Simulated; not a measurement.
# Se4Nd2Rb2, r2SCAN +U: a self-consistent calculation at fixed positions

Program: an electronic-structure code (development build), plane waves with its own PAW datasets. The cell matches entry 4318772 of the Crystallography Open Database, at 0.990 times its volume per atom.

## Input

Lengths are in Å, energies in eV and positions fractional. Keys for the starting density, mixing and convergence are left out.

```yaml
crystal:
  lattice:
    - [0.0, 2.48779638, 15.72851384]
    - [-2.15449741, -1.24389819, 15.72851384]
    - [2.15449741, -1.24389819, 15.72851384]
  atoms:
    - { symbol: Se, position: [0.11691, 0.11691, 0.11691] }
    - { symbol: Se, position: [0.61691, 0.61691, 0.61691] }
    - { symbol: Se, position: [0.38309, 0.38309, 0.38309] }
    - { symbol: Se, position: [0.88309, 0.88309, 0.88309] }
    - { symbol: Nd, position: [0.25, 0.25, 0.25], spin: 3.0 }
    - { symbol: Nd, position: [0.75, 0.75, 0.75], spin: -3.0 }
    - { symbol: Rb, position: [0.0, 0.0, 0.0] }
    - { symbol: Rb, position: [0.5, 0.5, 0.5] }
kpoints:
  mp_grid: { grid: [5, 5, 5], shift: [0.0, 0.0, 0.0] }
magnetization:
  spin_polarized: true
scf:
  occupations: { method: gaussian, width: 0.0211 }
hamiltonian:
  pseudopotentials: { kind: paw }
  xc: r2scan
  hubbard:
    projectors: all-electron-ortho-atomic
    sites: [{ species: Nd, l: f, u_eff: 5.79 }]
basis:
  ecutwfc: 500
```

## Result

- Free energy: -43174.4100 eV per cell, -5396.8012 eV per atom (its zero depends on the PAW datasets)
- Energy extrapolated to zero smearing: -43174.4100 eV per cell
- Valence electrons: 110
- k-points at the start of the run: 63 (the crystal's symmetry wasn't imposed)
- Spin: collinear
- Total spin moment of the cell: about 0.0 μB

Electrons near each atom are the smooth valence density's integral over a sphere (radii in Å: Se 1.40, Nd 1.40, Rb 1.40). The spheres may overlap, only waves up to 11 Å⁻¹ are summed, and the values aren't ionic charges. The spin moments are the program's own, from other spheres that don't overlap.

| Atom | Electrons | Spin moment, μB |
|---|---|---|
| Se 1 | 15.16 | 0.03 |
| Se 2 | 15.16 | -0.03 |
| Se 3 | 15.16 | 0.03 |
| Se 4 | 15.16 | -0.03 |
| Nd 5 | 11.34 | 3.01 |
| Nd 6 | 11.34 | -3.01 |
| Rb 7 | 7.47 | 0.00 |
| Rb 8 | 7.47 | 0.00 |

Long-wave Fourier components of the smooth valence density, as its integral over the cell times exp(-iG·r), in electrons:

| h k l | d, Å | Re | Im |
|---|---|---|---|
| 2 2 2 | 7.864 | -26.9 | 0.00 |
| 4 4 4 | 3.932 | -13.8 | 0.00 |
| 1 0 1 | 3.686 | -0.53 | 0.00 |
| 1 1 0 | 3.686 | -0.53 | 0.00 |
| 0 1 1 | 3.686 | -0.53 | 0.00 |
| 1 1 2 | 3.558 | -21.9 | 0.00 |
| 1 2 1 | 3.558 | -21.9 | 0.00 |
| 2 1 1 | 3.558 | -21.9 | 0.00 |
| 3 2 3 | 3.154 | 64.3 | 0.00 |
| 3 3 2 | 3.154 | 64.3 | 0.00 |
| 2 3 3 | 3.154 | 64.3 | 0.00 |
| 3 4 3 | 2.927 | 16.5 | 0.00 |
| 3 3 4 | 2.927 | 16.5 | 0.00 |
| 4 3 3 | 2.927 | 16.5 | 0.00 |

This state isn't known to be the ground state. An open f shell has many self-consistent states, and a run often ends in a higher one.
